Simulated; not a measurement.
# Cs2Cu4Br6, PBE: a self-consistent calculation at fixed positions

Program: an electronic-structure code (development build), plane waves with its own PAW datasets. The cell is disordered. It was generated, and needn't be a real material.

## Input

Lengths are in Å, energies in eV and positions fractional. Keys for the starting density, mixing and convergence are left out.

```yaml
crystal:
  lattice:
    - [5.277505, -0.590593, -1.058281]
    - [-0.936514, 9.484564, -1.076856]
    - [0.872546, -0.34973, 7.965258]
  atoms:
    - { symbol: Cs, position: [0.769725, 0.275877, 0.848084] }
    - { symbol: Cs, position: [0.413961, 0.606556, 0.141541] }
    - { symbol: Cu, position: [0.179224, 0.502603, 0.535997] }
    - { symbol: Cu, position: [0.204033, 0.193103, 0.524837] }
    - { symbol: Cu, position: [0.160717, 0.814405, 0.496638] }
    - { symbol: Cu, position: [0.731817, 0.972735, 0.408955] }
    - { symbol: Br, position: [0.539292, 0.976216, 0.063165] }
    - { symbol: Br, position: [0.632036, 0.881534, 0.727068] }
    - { symbol: Br, position: [0.951518, 0.793462, 0.968927] }
    - { symbol: Br, position: [0.102964, 0.078194, 0.156413] }
    - { symbol: Br, position: [0.730904, 0.600961, 0.642811] }
    - { symbol: Br, position: [0.179871, 0.015347, 0.809627] }
kpoints:
  mp_grid: { grid: [4, 2, 3], shift: [0.0, 0.0, 0.0] }
magnetization:
  spin_polarized: false
scf:
  occupations: { method: fermi_dirac }
  lower_state_search: "off"
hamiltonian:
  pseudopotentials: { kind: paw }
  xc: pbe
basis:
  ecutwfc: 420
```

## Result

- Free energy: -54537.1663 eV per cell, -4544.7639 eV per atom (its zero depends on the PAW datasets)
- Energy extrapolated to zero smearing: -54537.0633 eV per cell
- Valence electrons: 136
- k-points at the start of the run: 14
- Spin: not polarised

Electrons near each atom are the smooth valence density's integral over a sphere (radii in Å: Cs 1.40, Cu 1.40, Br 1.40). The spheres may overlap, only waves up to 11 Å⁻¹ are summed, and the values aren't ionic charges.

| Atom | Electrons |
|---|---|
| Cs 1 | 6.68 |
| Cs 2 | 6.69 |
| Cu 3 | 17.96 |
| Cu 4 | 17.96 |
| Cu 5 | 17.94 |
| Cu 6 | 17.93 |
| Br 7 | 6.02 |
| Br 8 | 6.01 |
| Br 9 | 6.07 |
| Br 10 | 5.99 |
| Br 11 | 5.97 |
| Br 12 | 6.06 |

Long-wave Fourier components of the smooth valence density, as its integral over the cell times exp(-iG·r), in electrons:

| h k l | d, Å | Re | Im |
|---|---|---|---|
| 0 1 0 | 9.272 | 25.8 | 11.9 |
| 0 0 1 | 7.856 | -47.5 | 7.37 |
| 0 1 -1 | 6.625 | -4.40 | 7.74 |
| 0 1 1 | 5.514 | 3.23 | -11.6 |
| 1 0 0 | 5.289 | 17.4 | -22.6 |
| 1 -1 0 | 5.045 | 6.29 | 16.1 |
| 1 0 -1 | 4.646 | -20.2 | 22.9 |
| 0 2 0 | 4.636 | 14.0 | 1.71 |
| 0 2 -1 | 4.359 | -1.95 | 5.50 |
| 1 -1 -1 | 4.267 | -14.3 | -11.3 |
| 1 1 0 | 4.246 | -6.62 | 14.3 |
| 1 -1 1 | 4.223 | 9.39 | -15.1 |
| 1 0 1 | 4.168 | -13.9 | 32.3 |
| 1 1 -1 | 4.049 | 2.27 | -12.3 |

This state isn't known to be the ground state.
